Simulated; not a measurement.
# ZrGaO3, BLYP: a self-consistent calculation at fixed positions

Program: an electronic-structure code (development build), plane waves with its own PAW datasets. The cell is a known structure type with other elements put in, at an estimated volume, with no exact symmetry. It was generated, and needn't be a real material.

## Input

Lengths are in Å, energies in eV and positions fractional. Keys for the starting density, mixing and convergence are left out.

```yaml
crystal:
  lattice:
    - [3.96032452, 0.01303189, 0.01110153]
    - [0.01303189, 3.76110043, 0.05144281]
    - [0.01110153, 0.05144281, 3.98824433]
  atoms:
    - { symbol: Zr, position: [0.9932, 0.998218, 0.999042] }
    - { symbol: Ga, position: [0.49508, 0.497848, 0.481582] }
    - { symbol: O, position: [0.501915, 0.502032, 0.98895] }
    - { symbol: O, position: [0.991167, 0.50218, 0.503324] }
    - { symbol: O, position: [0.515291, 0.002596, 0.500776] }
kpoints:
  mp_grid: { grid: [5, 5, 5], shift: [0.5, 0.0, 0.0] }
magnetization:
  spin_polarized: false
scf:
  occupations: { method: fermi_dirac }
  lower_state_search: "off"
hamiltonian:
  pseudopotentials: { kind: paw }
  xc: blyp
basis:
  ecutwfc: 420
```

## Result

- Free energy: -9698.5857 eV per cell, -1939.7171 eV per atom (its zero depends on the PAW datasets)
- Energy extrapolated to zero smearing: -9698.5366 eV per cell
- Valence electrons: 43
- k-points at the start of the run: 63
- Spin: not polarised

Electrons near each atom are the smooth valence density's integral over a sphere (radii in Å: Zr 1.40, Ga 1.40, O 0.95). The spheres may overlap, only waves up to 11 Å⁻¹ are summed, and the values aren't ionic charges.

| Atom | Electrons |
|---|---|
| Zr 1 | 9.52 |
| Ga 2 | 13.22 |
| O 3 | 5.68 |
| O 4 | 5.69 |
| O 5 | 5.73 |

Long-wave Fourier components of the smooth valence density, as its integral over the cell times exp(-iG·r), in electrons:

| h k l | d, Å | Re | Im |
|---|---|---|---|
| 0 0 1 | 3.987 | -7.76 | -0.64 |
| 1 0 0 | 3.960 | -7.81 | 0.86 |
| 0 1 0 | 3.760 | -7.83 | 0.00 |
| 1 0 1 | 2.817 | 9.68 | 0.72 |
| 1 0 -1 | 2.802 | 9.73 | -0.91 |
| 0 1 1 | 2.772 | 9.54 | 0.92 |
| 1 1 0 | 2.736 | 9.51 | 0.88 |
| 1 -1 0 | 2.718 | 9.47 | 0.37 |
| 0 1 -1 | 2.700 | 9.38 | -0.42 |
| 1 1 1 | 2.281 | 7.14 | -1.18 |
| 1 -1 -1 | 2.262 | 6.97 | 0.67 |
| 1 1 -1 | 2.232 | 6.76 | 0.25 |
| 1 -1 1 | 2.230 | 6.81 | -0.75 |
| 0 0 2 | 1.994 | 19.1 | 1.92 |

This state isn't known to be the ground state.
